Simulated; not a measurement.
# Ag2Cr2Ge6, r2SCAN: a self-consistent calculation at fixed positions

Program: an electronic-structure code (development build), plane waves with its own PAW datasets. The cell is a known structure type with other elements put in, then strained and with its atoms displaced. It was generated, and needn't be a real material.

## Input

Lengths are in Å, energies in eV and positions fractional. Keys for the starting density, mixing and convergence are left out.

```yaml
crystal:
  lattice:
    - [5.897646, -0.205669, -0.087593]
    - [-3.126937, 5.192319, 0.069821]
    - [-0.0815, 0.027961, 5.652175]
  atoms:
    - { symbol: Ag, position: [0.331994, 0.669927, 0.755603] }
    - { symbol: Ag, position: [0.671977, 0.33701, 0.256586] }
    - { symbol: Cr, position: [0.995002, 0.999908, 0.997947] }
    - { symbol: Cr, position: [0.000927, 0.992377, 0.503673] }
    - { symbol: Ge, position: [0.197171, 0.389529, 0.25387] }
    - { symbol: Ge, position: [0.803998, 0.199511, 0.753068] }
    - { symbol: Ge, position: [0.609804, 0.816529, 0.229916] }
    - { symbol: Ge, position: [0.813262, 0.61095, 0.757243] }
    - { symbol: Ge, position: [0.172179, 0.792717, 0.246859] }
    - { symbol: Ge, position: [0.385459, 0.179714, 0.754032] }
kpoints:
  mp_grid: { grid: [4, 4, 3], shift: [0.5, 0.0, 0.5] }
magnetization:
  spin_polarized: false
scf:
  occupations: { method: fermi_dirac }
  lower_state_search: "off"
hamiltonian:
  pseudopotentials: { kind: paw }
  xc: r2scan
basis:
  ecutwfc: 500
```

## Result

- Free energy: -47784.7508 eV per cell, -4778.4751 eV per atom (its zero depends on the PAW datasets)
- Energy extrapolated to zero smearing: -47784.6179 eV per cell
- Valence electrons: 150
- k-points at the start of the run: 24
- Spin: not polarised

Electrons near each atom are the smooth valence density's integral over a sphere (radii in Å: Ag 1.40, Cr 1.40, Ge 1.40). The spheres may overlap, only waves up to 11 Å⁻¹ are summed, and the values aren't ionic charges.

| Atom | Electrons |
|---|---|
| Ag 1 | 17.96 |
| Ag 2 | 18.00 |
| Cr 3 | 13.78 |
| Cr 4 | 13.70 |
| Ge 5 | 13.13 |
| Ge 6 | 13.13 |
| Ge 7 | 13.22 |
| Ge 8 | 13.20 |
| Ge 9 | 13.13 |
| Ge 10 | 13.25 |

Long-wave Fourier components of the smooth valence density, as its integral over the cell times exp(-iG·r), in electrons:

| h k l | d, Å | Re | Im |
|---|---|---|---|
| 0 0 1 | 5.650 | 2.51 | 0.53 |
| 1 -1 0 | 5.253 | 3.32 | -1.60 |
| 0 1 0 | 5.080 | 6.24 | 1.26 |
| 1 0 0 | 4.945 | 8.21 | 0.66 |
| 1 -1 -1 | 3.906 | -2.19 | 3.35 |
| 0 1 1 | 3.794 | 2.14 | 3.70 |
| 1 -1 1 | 3.791 | 2.68 | 1.08 |
| 0 1 -1 | 3.762 | -0.73 | 0.21 |
| 1 0 -1 | 3.759 | -0.30 | 1.45 |
| 1 0 1 | 3.685 | -1.61 | 0.23 |
| 1 -2 0 | 3.028 | 30.5 | -0.01 |
| 2 -1 0 | 2.942 | 29.5 | -3.75 |
| 1 1 0 | 2.851 | 27.6 | 1.78 |
| 0 0 2 | 2.825 | -61.7 | 1.10 |

This state isn't known to be the ground state.
